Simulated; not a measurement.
# CdBi, LDA with spin-orbit coupling: a self-consistent calculation at fixed positions

Program: an electronic-structure code (development build), plane waves with its own PAW datasets. The cell is a known structure type with other elements put in, then strained and with its atoms displaced. It was generated, and needn't be a real material.

## Input

Lengths are in Å, energies in eV and positions fractional. Keys for the starting density, mixing and convergence are left out.

```yaml
crystal:
  lattice:
    - [-0.01048, 2.861646, 2.888508]
    - [2.915517, -0.068814, 2.946841]
    - [2.855935, 2.860397, -0.009232]
  atoms:
    - { symbol: Cd, position: [0.00486, 0.990138, 0.080384] }
    - { symbol: Bi, position: [0.377171, 0.524436, 0.630568] }
kpoints:
  mp_grid: { grid: [5, 5, 5], shift: [0.5, 0.5, 0.5] }
magnetization:
  noncollinear: true
  spin_orbit: true
scf:
  occupations: { method: fermi_dirac }
hamiltonian:
  pseudopotentials: { kind: paw_fr }
  xc: lda
basis:
  ecutwfc: 420
```

## Result

- Free energy: -20245.5900 eV per cell, -10122.7950 eV per atom (its zero depends on the PAW datasets)
- Energy extrapolated to zero smearing: -20245.5740 eV per cell
- Valence electrons: 35
- k-points at the start of the run: 63
- Spin: spinor wavefunctions, with every site's spin moment under 0.01 μB

Electrons near each atom are the smooth valence density's integral over a sphere (radii in Å: Cd 1.40, Bi 1.40). The spheres may overlap, only waves up to 11 Å⁻¹ are summed, and the values aren't ionic charges.

| Atom | Electrons |
|---|---|
| Cd 1 | 18.97 |
| Bi 2 | 13.08 |

Long-wave Fourier components of the smooth valence density, as its integral over the cell times exp(-iG·r), in electrons:

| h k l | d, Å | Re | Im |
|---|---|---|---|
| 0 1 0 | 3.424 | 5.61 | 2.28 |
| 1 0 0 | 3.334 | 8.03 | -6.60 |
| 0 0 1 | 3.331 | 6.54 | -0.49 |
| 1 1 1 | 3.317 | 4.13 | -4.77 |
| 1 1 0 | 2.921 | 19.4 | 4.84 |
| 1 0 1 | 2.894 | 18.8 | -7.07 |
| 0 1 1 | 2.890 | 16.1 | -11.9 |
| 0 1 -1 | 2.080 | 11.8 | 8.06 |
| 1 2 1 | 2.072 | 13.1 | -5.45 |
| 1 -1 0 | 2.070 | 12.3 | 2.79 |
| 1 0 -1 | 2.038 | 8.29 | 8.79 |
| 2 1 1 | 2.033 | 12.0 | -2.13 |
| 1 1 2 | 2.021 | 7.50 | -11.5 |
| 1 2 0 | 1.782 | 4.77 | -0.75 |

This state isn't known to be the ground state.
